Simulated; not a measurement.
# Ag2Ga2S4, a composed functional: a self-consistent calculation at fixed positions

Program: an electronic-structure code (development build), plane waves with its own PAW datasets. The cell is a known structure type with other elements put in, at an estimated volume. It was generated, and needn't be a real material.

## Input

Lengths are in Å, energies in eV and positions fractional. Keys for the starting density, mixing and convergence are left out.

```yaml
crystal:
  lattice:
    - [0.0, 0.0, 5.994662]
    - [3.761494, -3.761494, 2.997331]
    - [3.761494, 3.761494, -2.997331]
  atoms:
    - { symbol: Ag, position: [0.25, 0.0, 0.0] }
    - { symbol: Ag, position: [0.75, 0.0, 0.0] }
    - { symbol: Ga, position: [0.75, 0.5, 0.5] }
    - { symbol: Ga, position: [0.25, 0.5, 0.5] }
    - { symbol: S, position: [0.657, 0.5, 0.814] }
    - { symbol: S, position: [0.157, 0.186, 0.5] }
    - { symbol: S, position: [0.343, 0.5, 0.186] }
    - { symbol: S, position: [0.843, 0.814, 0.5] }
kpoints:
  mp_grid: { grid: [4, 4, 4], shift: [0.0, 0.5, 0.5] }
magnetization:
  spin_polarized: false
scf:
  occupations: { method: fermi_dirac }
  lower_state_search: "off"
hamiltonian:
  pseudopotentials: { kind: paw }
  xc: { exchange: r2scan, correlation: pbe }
basis:
  ecutwfc: 500
```

## Result

- Free energy: -26413.8237 eV per cell, -3301.7280 eV per atom (its zero depends on the PAW datasets)
- Energy extrapolated to zero smearing: -26413.8237 eV per cell
- Valence electrons: 88
- k-points at the start of the run: 11
- Spin: not polarised

Electrons near each atom are the smooth valence density's integral over a sphere (radii in Å: Ag 1.40, Ga 1.40, S 1.32). The spheres may overlap, only waves up to 11 Å⁻¹ are summed, and the values aren't ionic charges.

| Atom | Electrons |
|---|---|
| Ag 1 | 17.79 |
| Ag 2 | 17.79 |
| Ga 3 | 12.50 |
| Ga 4 | 12.50 |
| S 5 | 5.43 |
| S 6 | 5.43 |
| S 7 | 5.43 |
| S 8 | 5.43 |

Long-wave Fourier components of the smooth valence density, as the integral over the cell of the density times exp(-iG·r), in electrons:

| h k l | d, Å | Re | Im |
|---|---|---|---|
| 0 1 0 | 5.320 | 4.70 | 0.00 |
| 0 0 1 | 5.320 | 4.70 | 0.00 |
| 0 1 1 | 3.761 | 43.4 | 0.00 |
| 0 1 -1 | 3.761 | 43.4 | 0.00 |
| 2 1 -1 | 2.997 | -32.5 | 0.00 |
| 1 2 0 | 2.934 | -7.84 | 0.00 |
| 1 -1 -1 | 2.934 | -7.84 | 0.00 |
| 1 0 1 | 2.934 | -7.84 | 0.00 |
| 1 0 -2 | 2.934 | 7.84 | 0.00 |
| 1 1 1 | 2.934 | 7.84 | 0.00 |
| 1 1 -2 | 2.934 | -7.84 | 0.00 |
| 1 2 -1 | 2.934 | 7.84 | 0.00 |
| 1 -1 0 | 2.934 | 7.84 | 0.00 |
| 0 2 0 | 2.660 | 41.1 | 0.00 |

This state isn't known to be the ground state.
